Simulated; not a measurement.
# P8Cd4, PBE: a self-consistent calculation at fixed positions

Program: an electronic-structure code (development build), plane waves with its own PAW datasets. The cell is strained, with displaced atoms. It was generated, and needn't be a real material.

## Input

Lengths are in Å, energies in eV and positions fractional. Keys for the starting density, mixing and convergence are left out.

```yaml
crystal:
  lattice:
    - [10.069646, -0.016876, -0.004928]
    - [-0.009219, 5.497748, -0.002813]
    - [-0.002574, -0.00269, 5.242387]
  atoms:
    - { symbol: P, position: [0.999179, 0.293835, 0.88477] }
    - { symbol: P, position: [0.010363, 0.737677, 0.414664] }
    - { symbol: P, position: [0.479514, 0.73634, 0.438202] }
    - { symbol: P, position: [0.506626, 0.245173, 0.953629] }
    - { symbol: P, position: [0.127244, 0.432443, 0.580986] }
    - { symbol: P, position: [0.883734, 0.571377, 0.038219] }
    - { symbol: P, position: [0.382257, 0.963178, 0.09295] }
    - { symbol: P, position: [0.631085, 0.040028, 0.576542] }
    - { symbol: Cd, position: [0.164153, 0.116692, 0.302164] }
    - { symbol: Cd, position: [0.840761, 0.893051, 0.737718] }
    - { symbol: Cd, position: [0.355418, 0.605796, 0.754842] }
    - { symbol: Cd, position: [0.646916, 0.409699, 0.298023] }
kpoints:
  mp_grid: { grid: [2, 4, 4], shift: [0.0, 0.5, 0.5] }
magnetization:
  spin_polarized: false
scf:
  occupations: { method: fermi_dirac }
  lower_state_search: "off"
hamiltonian:
  pseudopotentials: { kind: paw }
  xc: pbe
basis:
  ecutwfc: 420
```

## Result

- Free energy: -39062.3260 eV per cell, -3255.1938 eV per atom (its zero depends on the PAW datasets)
- Energy extrapolated to zero smearing: -39062.3222 eV per cell
- Valence electrons: 120
- k-points at the start of the run: 16
- Spin: not polarised

Electrons near each atom are the smooth valence density's integral over a sphere (radii in Å: P 1.39, Cd 1.40). The spheres may overlap, only waves up to 11 Å⁻¹ are summed, and the values aren't ionic charges.

| Atom | Electrons |
|---|---|
| P 1 | 4.76 |
| P 2 | 4.51 |
| P 3 | 4.72 |
| P 4 | 4.60 |
| P 5 | 4.85 |
| P 6 | 4.66 |
| P 7 | 4.63 |
| P 8 | 4.47 |
| Cd 9 | 18.87 |
| Cd 10 | 18.92 |
| Cd 11 | 18.96 |
| Cd 12 | 18.83 |

Long-wave Fourier components of the smooth valence density, as its integral over the cell times exp(-iG·r), in electrons:

| h k l | d, Å | Re | Im |
|---|---|---|---|
| 1 0 0 | 10.070 | -2.96 | -0.75 |
| 0 1 0 | 5.498 | -2.81 | 0.68 |
| 0 0 1 | 5.242 | -11.5 | 2.43 |
| 2 0 0 | 5.035 | -9.83 | 0.75 |
| 1 -1 0 | 4.832 | 23.4 | 0.64 |
| 1 1 0 | 4.819 | 17.2 | -0.88 |
| 1 0 -1 | 4.652 | 1.77 | -1.73 |
| 1 0 1 | 4.648 | -3.59 | 1.93 |
| 0 1 -1 | 3.796 | 29.0 | -1.04 |
| 0 1 1 | 3.792 | -32.0 | -0.24 |
| 2 -1 0 | 3.719 | 33.3 | 0.57 |
| 2 1 0 | 3.707 | -43.4 | 2.60 |
| 2 0 -1 | 3.633 | 54.7 | 15.6 |
| 2 0 1 | 3.630 | -45.9 | 16.8 |

This state isn't known to be the ground state.
